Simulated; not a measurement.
# Ag2Au2Al8, r2SCAN: a self-consistent calculation at fixed positions

Program: an electronic-structure code (development build), plane waves with its own PAW datasets. The cell is a known structure type with other elements put in, then strained and with its atoms displaced. It was generated, and needn't be a real material.

## Input

Lengths are in Å, energies in eV and positions fractional. Keys for the starting density, mixing and convergence are left out.

```yaml
crystal:
  lattice:
    - [3.961628, -0.098632, -0.024575]
    - [2.163239, -7.435175, -0.081498]
    - [0.040244, -0.061281, -6.348363]
  atoms:
    - { symbol: Ag, position: [0.377159, 0.233345, 0.737939] }
    - { symbol: Ag, position: [0.645565, 0.725495, 0.265554] }
    - { symbol: Au, position: [0.712744, 0.554047, 0.758362] }
    - { symbol: Au, position: [0.303308, 0.440577, 0.259103] }
    - { symbol: Al, position: [0.17047, 0.64779, 0.938649] }
    - { symbol: Al, position: [0.82309, 0.356619, 0.439743] }
    - { symbol: Al, position: [0.845874, 0.356121, 0.058302] }
    - { symbol: Al, position: [0.193343, 0.637814, 0.581527] }
    - { symbol: Al, position: [0.590208, 0.84862, 0.759014] }
    - { symbol: Al, position: [0.457591, 0.129025, 0.257222] }
    - { symbol: Al, position: [0.989064, 0.005412, 0.00383] }
    - { symbol: Al, position: [0.970868, 0.00346, 0.495294] }
kpoints:
  mp_grid: { grid: [5, 3, 3], shift: [0.5, 0.0, 0.5] }
magnetization:
  spin_polarized: false
scf:
  occupations: { method: fermi_dirac }
  lower_state_search: "off"
hamiltonian:
  pseudopotentials: { kind: paw }
  xc: r2scan
basis:
  ecutwfc: 500
```

## Result

- Free energy: -45854.1568 eV per cell, -3821.1797 eV per atom (its zero depends on the PAW datasets)
- Energy extrapolated to zero smearing: -45854.1085 eV per cell
- Valence electrons: 100
- k-points at the start of the run: 23
- Spin: not polarised

Electrons near each atom are the smooth valence density's integral over a sphere (radii in Å: Ag 1.40, Au 1.40, Al 1.40). The spheres may overlap, only waves up to 11 Å⁻¹ are summed, and the values aren't ionic charges.

| Atom | Electrons |
|---|---|
| Ag 1 | 18.08 |
| Ag 2 | 18.09 |
| Au 3 | 18.75 |
| Au 4 | 18.61 |
| Al 5 | 2.81 |
| Al 6 | 2.81 |
| Al 7 | 2.72 |
| Al 8 | 2.88 |
| Al 9 | 2.62 |
| Al 10 | 2.46 |
| Al 11 | 2.13 |
| Al 12 | 2.16 |

Long-wave Fourier components of the smooth valence density, as its integral over the cell times exp(-iG·r), in electrons:

| h k l | d, Å | Re | Im |
|---|---|---|---|
| 0 1 0 | 7.378 | -31.6 | -0.60 |
| 0 0 1 | 6.347 | -2.90 | 0.20 |
| 0 1 1 | 4.856 | 16.4 | 4.01 |
| 0 1 -1 | 4.768 | -16.1 | -3.02 |
| 1 1 0 | 3.871 | -21.3 | -0.82 |
| 1 0 0 | 3.776 | -24.8 | 2.27 |
| 0 2 0 | 3.689 | -6.45 | -6.84 |
| 1 1 1 | 3.329 | 7.94 | -3.14 |
| 1 1 -1 | 3.281 | -4.80 | 0.73 |
| 1 0 1 | 3.255 | -1.73 | 0.71 |
| 1 0 -1 | 3.236 | 5.31 | 1.06 |
| 0 2 1 | 3.216 | 16.9 | -0.30 |
| 0 0 2 | 3.174 | -48.6 | 3.34 |
| 0 2 -1 | 3.164 | -12.5 | -0.20 |

This state isn't known to be the ground state.
